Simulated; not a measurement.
# AlZn, PBE: a self-consistent calculation at fixed positions

Program: an electronic-structure code (development build), plane waves with its own PAW datasets. The system is an isolated atom, molecule or cluster in a periodic box.

## Input

Lengths are in Å, energies in eV and positions fractional. Keys for the starting density, mixing and convergence are left out.

```yaml
crystal:
  lattice:
    - [12.099347, 0.0, 0.0]
    - [0.0, 11.069718, 0.0]
    - [0.0, 0.0, 9.982399]
  atoms:
    - { symbol: Al, position: [0.785679, 0.289717, 0.222728] }
    - { symbol: Zn, position: [0.898634, 0.139068, 0.212659] }
kpoints:
  mp_grid: { grid: [1, 1, 1], shift: [0.0, 0.0, 0.0] }
magnetization:
  spin_polarized: false
scf:
  occupations: { method: cold, width: 0.1434 }
  lower_state_search: "off"
hamiltonian:
  pseudopotentials: { kind: paw }
  xc: pbe
basis:
  ecutwfc: 420
```

## Result

- Free energy: -3851.7612 eV per cell, -1925.8806 eV per atom (its zero depends on the PAW datasets)
- Energy extrapolated to zero smearing: -3851.7319 eV per cell
- Valence electrons: 15
- k-points at the start of the run: 1
- Spin: not polarised

Electrons near each atom are the smooth valence density's integral over a sphere (radii in Å: Al 1.40, Zn 1.40). The spheres may overlap, only waves up to 11 Å⁻¹ are summed, and the values aren't ionic charges.

| Atom | Electrons |
|---|---|
| Al 1 | 1.86 |
| Zn 2 | 11.08 |

Long-wave Fourier components of the smooth valence density, as its integral over the cell times exp(-iG·r), in electrons:

| h k l | d, Å | Re | Im |
|---|---|---|---|
| 1 0 0 | 12.099 | 9.94 | 9.56 |
| 0 1 0 | 11.070 | 6.76 | -11.4 |
| 0 0 1 | 9.982 | 3.10 | -13.7 |
| 1 1 0 | 8.167 | 13.0 | -3.72 |
| 1 -1 0 | 8.167 | -1.71 | 11.2 |
| 1 0 1 | 7.700 | 10.9 | -7.30 |
| 1 0 -1 | 7.700 | -6.51 | 11.2 |
| 0 1 1 | 7.413 | -8.89 | -8.73 |
| 0 1 -1 | 7.413 | 12.0 | 4.02 |
| 1 1 1 | 6.321 | -0.63 | -12.8 |
| 1 1 -1 | 6.321 | 6.14 | 11.3 |
| 1 -1 1 | 6.321 | 10.3 | 3.89 |
| 1 -1 -1 | 6.321 | -10.7 | 1.13 |
| 2 0 0 | 6.050 | 1.38 | 11.1 |

This state isn't known to be the ground state.
